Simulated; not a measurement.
# K2Br6Re, HSE06: a self-consistent calculation at fixed positions

Program: an electronic-structure code (development build), plane waves with its own PAW datasets. The cell is a known structure type with other elements put in, then strained and with its atoms displaced. It was generated, and needn't be a real material.

## Input

Lengths are in Å, energies in eV and positions fractional. Keys for the starting density, mixing and convergence are left out.

```yaml
crystal:
  lattice:
    - [0.011193, 5.135576, 5.173554]
    - [5.046025, 0.14591, 5.038837]
    - [5.235252, 5.190086, -0.043318]
  atoms:
    - { symbol: K, position: [0.257672, 0.237287, 0.242061] }
    - { symbol: K, position: [0.742696, 0.771676, 0.757279] }
    - { symbol: Br, position: [0.79528, 0.211356, 0.230146] }
    - { symbol: Br, position: [0.214898, 0.775127, 0.256883] }
    - { symbol: Br, position: [0.247684, 0.760964, 0.744283] }
    - { symbol: Br, position: [0.785395, 0.209859, 0.778147] }
    - { symbol: Br, position: [0.254293, 0.221302, 0.780707] }
    - { symbol: Br, position: [0.784271, 0.76723, 0.206404] }
    - { symbol: Re, position: [0.999559, 0.006251, 0.996773] }
kpoints:
  mp_grid: { grid: [2, 2, 2], shift: [0, 0, 0] }
magnetization:
  spin_polarized: false
scf:
  occupations: { method: fermi_dirac }
hamiltonian:
  pseudopotentials: { kind: paw }
  xc: hse06
basis:
  ecutwfc: 420
```

## Result

The hybrid ran on the mesh above. Its free energy and density were then corrected to a 3×3×3 mesh, by adding the change that a PBE run showed between the two meshes.

- Free energy: -30663.1053 eV per cell, -3407.0117 eV per atom (its zero depends on the PAW datasets)
- Valence electrons: 75
- k-points at the start of the run: 8
- Spin: not polarised

Electrons near each atom are the smooth valence density's integral over a sphere (radii in Å: K 1.40, Br 1.40, Re 1.40). The spheres may overlap, only waves up to 11 Å⁻¹ are summed, and the values aren't ionic charges.

| Atom | Electrons |
|---|---|
| K 1 | 7.79 |
| K 2 | 7.80 |
| Br 3 | 6.36 |
| Br 4 | 6.23 |
| Br 5 | 6.16 |
| Br 6 | 6.41 |
| Br 7 | 6.21 |
| Br 8 | 6.29 |
| Re 9 | 14.15 |

Long-wave Fourier components of the smooth valence density, as the integral over the cell of the density times exp(-iG·r), in electrons:

| h k l | d, Å | Re | Im |
|---|---|---|---|
| 0 0 1 | 6.018 | 17.1 | 0.33 |
| 1 1 1 | 5.952 | 12.5 | -0.23 |
| 1 0 0 | 5.933 | 17.0 | -0.47 |
| 0 1 0 | 5.728 | 19.5 | -0.09 |
| 0 1 1 | 5.130 | 8.53 | -1.42 |
| 1 1 0 | 5.125 | 8.65 | 0.82 |
| 1 0 1 | 5.086 | 8.53 | -0.03 |
| 1 0 -1 | 3.691 | 14.3 | 3.49 |
| 1 1 2 | 3.686 | 13.4 | 0.18 |
| 2 1 1 | 3.645 | 14.0 | 0.53 |
| 0 1 -1 | 3.576 | 14.3 | -2.02 |
| 1 2 1 | 3.563 | 13.3 | -2.10 |
| 1 -1 0 | 3.542 | 14.5 | 1.43 |
| 0 1 2 | 3.150 | 6.47 | -0.07 |

This state isn't known to be the ground state.
